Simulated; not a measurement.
# SmO2, PBE: a self-consistent calculation at fixed positions

Program: an electronic-structure code (development build), plane waves with its own PAW datasets. The system is an isolated atom, molecule or cluster in a periodic box.

## Input

Lengths are in Å, energies in eV and positions fractional. Keys for the starting density, mixing and convergence are left out.

```yaml
crystal:
  lattice:
    - [13.115255, 0.0, 0.0]
    - [0.0, 13.115255, 0.0]
    - [0.0, 0.0, 13.115255]
  atoms:
    - { symbol: Sm, position: [0.5, 0.5, 0.5] }
    - { symbol: O, position: [0.647776981, 0.5, 0.602517402] }
    - { symbol: O, position: [0.352223019, 0.5, 0.602517402] }
kpoints:
  mp_grid: { grid: [1, 1, 1], shift: [0.0, 0.0, 0.0] }
magnetization:
  spin_polarized: false
scf:
  occupations: { method: fermi_dirac }
  lower_state_search: "off"
hamiltonian:
  pseudopotentials: { kind: paw }
  xc: pbe
basis:
  ecutwfc: 420
```

## Result

- Free energy: -9370.1162 eV per cell, -3123.3721 eV per atom (its zero depends on the PAW datasets)
- Energy extrapolated to zero smearing: -9369.7101 eV per cell
- Valence electrons: 28
- k-points at the start of the run: 1
- Spin: not polarised

Electrons near each atom are the smooth valence density's integral over a sphere (radii in Å: Sm 1.40, O 0.95). The spheres may overlap, only waves up to 11 Å⁻¹ are summed, and the values aren't ionic charges.

| Atom | Electrons |
|---|---|
| Sm 1 | 13.64 |
| O 2 | 5.32 |
| O 3 | 5.32 |

Long-wave Fourier components of the smooth valence density, as its integral over the cell times exp(-iG·r), in electrons:

| h k l | d, Å | Re | Im |
|---|---|---|---|
| 0 0 1 | 13.115 | -24.7 | 7.83 |
| 0 1 0 | 13.115 | -27.3 | 0.00 |
| 1 0 0 | 13.115 | -22.0 | 0.00 |
| 0 1 1 | 9.274 | 24.0 | -7.63 |
| 0 1 -1 | 9.274 | 24.0 | 7.63 |
| 1 0 1 | 9.274 | 19.9 | -4.62 |
| 1 0 -1 | 9.274 | 19.9 | 4.62 |
| 1 1 0 | 9.274 | 21.5 | 0.00 |
| 1 -1 0 | 9.274 | 21.5 | 0.00 |
| 1 1 1 | 7.572 | -19.4 | 4.50 |
| 1 1 -1 | 7.572 | -19.4 | -4.50 |
| 1 -1 1 | 7.572 | -19.4 | 4.50 |
| 1 -1 -1 | 7.572 | -19.4 | -4.50 |
| 0 0 2 | 6.558 | 16.5 | -11.7 |

This state isn't known to be the ground state.
